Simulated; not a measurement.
# Pr2S2I2, LDA with spin-orbit coupling: a self-consistent calculation at fixed positions

Program: an electronic-structure code (development build), plane waves with its own PAW datasets. The cell is a known structure type with other elements put in, at an estimated volume. It was generated, and needn't be a real material.

## Input

Lengths are in Å, energies in eV and positions fractional. Keys for the starting density, mixing and convergence are left out.

```yaml
crystal:
  lattice:
    - [4.278532, 0.0, 0.0]
    - [0.0, 4.278532, 0.0]
    - [0.0, 0.0, 9.593714]
  atoms:
    - { symbol: Pr, position: [0.0, 0.5, 0.131], spin: 2, spin_axis: [1.0, 0.0, 0.0] }
    - { symbol: Pr, position: [0.5, 0.0, 0.869], spin: 2, spin_axis: [1.0, 0.0, 0.0] }
    - { symbol: S, position: [0.0, 0.0, 0.0] }
    - { symbol: S, position: [0.5, 0.5, 0.0] }
    - { symbol: I, position: [0.0, 0.5, 0.672] }
    - { symbol: I, position: [0.5, 0.0, 0.328] }
kpoints:
  mp_grid: { grid: [4, 4, 2], shift: [0.5, 0.5, 0.5] }
magnetization:
  noncollinear: true
  spin_orbit: true
scf:
  occupations: { method: cold, width: 0.1773 }
hamiltonian:
  pseudopotentials: { kind: paw_fr }
  xc: lda
basis:
  ecutwfc: 420
```

## Result

- Free energy: -29981.7247 eV per cell, -4996.9541 eV per atom (its zero depends on the PAW datasets)
- Energy extrapolated to zero smearing: -29981.6913 eV per cell
- Valence electrons: 72
- k-points at the start of the run: 4
- Spin: spinor wavefunctions
- Total spin moment of the cell: about (3.9, 0.0, 0.0) μB

Electrons near each atom are the smooth valence density's integral over a sphere (radii in Å: Pr 1.40, S 1.32, I 1.40). The spheres may overlap, only waves up to 11 Å⁻¹ are summed, and the values aren't ionic charges. The spin moments are the program's own, under a smooth weight round each atom that overlaps its neighbours', so an atom can show some of a neighbour's spin and they needn't add up to the total.

| Atom | Electrons | Spin moment (x, y, z), μB |
|---|---|---|
| Pr 1 | 10.79 | 1.75, 0.00, 0.00 |
| Pr 2 | 10.79 | 1.75, 0.00, 0.00 |
| S 3 | 5.84 | 0.03, 0.00, 0.00 |
| S 4 | 5.84 | 0.03, 0.00, 0.00 |
| I 5 | 15.08 | -0.01, 0.00, 0.00 |
| I 6 | 15.08 | -0.01, 0.00, 0.00 |

Long-wave Fourier components of the smooth valence density, as its integral over the cell times exp(-iG·r), in electrons:

| h k l | d, Å | Re | Im |
|---|---|---|---|
| 0 0 1 | 9.594 | 12.0 | 0.00 |
| 0 0 2 | 4.797 | -7.44 | 0.00 |
| 0 1 1 | 3.908 | 0.00 | -10.6 |
| 0 1 -1 | 3.908 | 0.00 | 10.6 |
| 1 0 1 | 3.908 | 0.00 | 10.6 |
| 1 0 -1 | 3.908 | 0.00 | -10.6 |
| 0 0 3 | 3.198 | 17.5 | 0.00 |
| 0 1 2 | 3.193 | 0.00 | 30.0 |
| 0 1 -2 | 3.193 | 0.00 | -30.0 |
| 1 0 2 | 3.193 | 0.00 | -30.0 |
| 1 0 -2 | 3.193 | 0.00 | 30.0 |
| 1 1 0 | 3.025 | -26.2 | 0.00 |
| 1 -1 0 | 3.025 | -26.2 | 0.00 |
| 1 1 1 | 2.885 | 6.90 | 0.00 |

This state isn't known to be the ground state. An open f shell has many self-consistent states, and a run often ends in a higher one.
